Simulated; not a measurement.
# TaSe2Pb, r2SCAN: a self-consistent calculation at fixed positions

Program: an electronic-structure code (development build), plane waves with its own PAW datasets. The cell matches entry 1537921 of the Crystallography Open Database, at 1.001 times its volume per atom.

## Input

Lengths are in Å, energies in eV and positions fractional. Keys for the starting density, mixing and convergence are left out.

```yaml
crystal:
  lattice:
    - [3.441491, 0.0, 0.0]
    - [-1.720745, 2.980421, 0.0]
    - [0.0, 0.0, 9.354052]
  atoms:
    - { symbol: Ta, position: [0.3333, 0.6667, 0.5] }
    - { symbol: Se, position: [0.0, 0.0, 0.31] }
    - { symbol: Se, position: [0.0, 0.0, 0.69] }
    - { symbol: Pb, position: [0.0, 0.0, 0.0] }
kpoints:
  mp_grid: { grid: [6, 6, 2], shift: [0.0, 0.0, 0.0] }
magnetization:
  spin_polarized: false
scf:
  occupations: { method: gaussian, width: 0.0198 }
  lower_state_search: "off"
hamiltonian:
  pseudopotentials: { kind: paw }
  xc: r2scan
basis:
  ecutwfc: 500
```

## Result

- Free energy: -32824.2644 eV per cell, -8206.0661 eV per atom (its zero depends on the PAW datasets)
- Energy extrapolated to zero smearing: -32824.2629 eV per cell
- Valence electrons: 59
- k-points at the start of the run: 26
- Spin: not polarised

Electrons near each atom are the smooth valence density's integral over a sphere (radii in Å: Ta 1.40, Se 1.40, Pb 1.40). The spheres may overlap, only waves up to 11 Å⁻¹ are summed, and the values aren't ionic charges.

| Atom | Electrons |
|---|---|
| Ta 1 | 11.10 |
| Se 2 | 15.17 |
| Se 3 | 15.17 |
| Pb 4 | 11.98 |

Long-wave Fourier components of the smooth valence density, as its integral over the cell times exp(-iG·r), in electrons:

| h k l | d, Å | Re | Im |
|---|---|---|---|
| 0 0 1 | 9.354 | -10.3 | 0.00 |
| 0 0 2 | 4.677 | 0.36 | 0.00 |
| 0 0 3 | 3.118 | 21.4 | 0.00 |
| 0 1 0 | 2.980 | 25.8 | 5.58 |
| 1 0 0 | 2.980 | 25.8 | -5.58 |
| 1 -1 0 | 2.980 | 25.8 | 5.58 |
| 0 1 1 | 2.840 | 2.32 | -5.24 |
| 0 1 -1 | 2.840 | 2.32 | -5.24 |
| 1 0 1 | 2.840 | 2.32 | 5.24 |
| 1 0 -1 | 2.840 | 2.32 | 5.24 |
| 1 -1 1 | 2.840 | 2.33 | -5.24 |
| 1 -1 -1 | 2.840 | 2.33 | -5.24 |
| 0 1 2 | 2.514 | -10.5 | 4.40 |
| 0 1 -2 | 2.514 | -10.5 | 4.40 |

This state isn't known to be the ground state.
